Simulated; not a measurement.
# Al2In2S4O2, PBE with spin-orbit coupling: a self-consistent calculation at fixed positions

Program: an electronic-structure code (development build), plane waves with its own PAW datasets. The cell is a known structure type with other elements put in, at an estimated volume. It was generated, and needn't be a real material.

## Input

Lengths are in Å, energies in eV and positions fractional. Keys for the starting density, mixing and convergence are left out.

```yaml
crystal:
  lattice:
    - [3.885577, 0.0, 0.0]
    - [0.0, 3.869062, 0.0]
    - [0.0, 0.0, 12.073673]
  atoms:
    - { symbol: Al, position: [0.25, 0.25, 0.0981] }
    - { symbol: Al, position: [0.75, 0.75, 0.9019] }
    - { symbol: In, position: [0.25, 0.25, 0.6077] }
    - { symbol: In, position: [0.75, 0.75, 0.3923] }
    - { symbol: S, position: [0.25, 0.25, 0.4118] }
    - { symbol: S, position: [0.75, 0.75, 0.5882] }
    - { symbol: S, position: [0.25, 0.25, 0.7903] }
    - { symbol: S, position: [0.75, 0.75, 0.2097] }
    - { symbol: O, position: [0.75, 0.25, 0.0] }
    - { symbol: O, position: [0.25, 0.75, 0.0] }
kpoints:
  mp_grid: { grid: [5, 5, 2], shift: [0.0, 0.5, 0.5] }
magnetization:
  noncollinear: true
  spin_orbit: true
scf:
  occupations: { method: fermi_dirac }
hamiltonian:
  pseudopotentials: { kind: paw_fr }
  xc: pbe
basis:
  ecutwfc: 420
```

## Result

- Free energy: -17018.9277 eV per cell, -1701.8928 eV per atom (its zero depends on the PAW datasets)
- Energy extrapolated to zero smearing: -17018.9149 eV per cell
- Valence electrons: 68
- k-points at the start of the run: 9
- Spin: spinor wavefunctions, with every site's spin moment under 0.01 μB

Electrons near each atom are the smooth valence density's integral over a sphere (radii in Å: Al 1.40, In 1.40, S 1.32, O 0.95). The spheres may overlap, only waves up to 11 Å⁻¹ are summed, and the values aren't ionic charges.

| Atom | Electrons |
|---|---|
| Al 1 | 1.53 |
| Al 2 | 1.53 |
| In 3 | 11.71 |
| In 4 | 11.71 |
| S 5 | 5.45 |
| S 6 | 5.45 |
| S 7 | 5.34 |
| S 8 | 5.34 |
| O 9 | 5.53 |
| O 10 | 5.53 |

Long-wave Fourier components of the smooth valence density, as its integral over the cell times exp(-iG·r), in electrons:

| h k l | d, Å | Re | Im |
|---|---|---|---|
| 0 0 1 | 12.074 | -10.0 | 0.00 |
| 0 0 2 | 6.037 | 13.1 | 0.00 |
| 0 0 3 | 4.025 | 13.5 | 0.00 |
| 1 0 1 | 3.699 | 13.3 | 0.00 |
| 1 0 -1 | 3.699 | -13.3 | 0.00 |
| 0 1 1 | 3.684 | 13.3 | 0.00 |
| 0 1 -1 | 3.684 | -13.3 | 0.00 |
| 1 0 2 | 3.267 | -8.30 | 0.00 |
| 1 0 -2 | 3.267 | 8.30 | 0.00 |
| 0 1 2 | 3.257 | -8.29 | 0.00 |
| 0 1 -2 | 3.257 | 8.29 | 0.00 |
| 0 0 4 | 3.018 | -5.29 | 0.00 |
| 1 0 3 | 2.795 | 4.07 | 0.00 |
| 1 0 -3 | 2.795 | -4.07 | 0.00 |

This state isn't known to be the ground state.
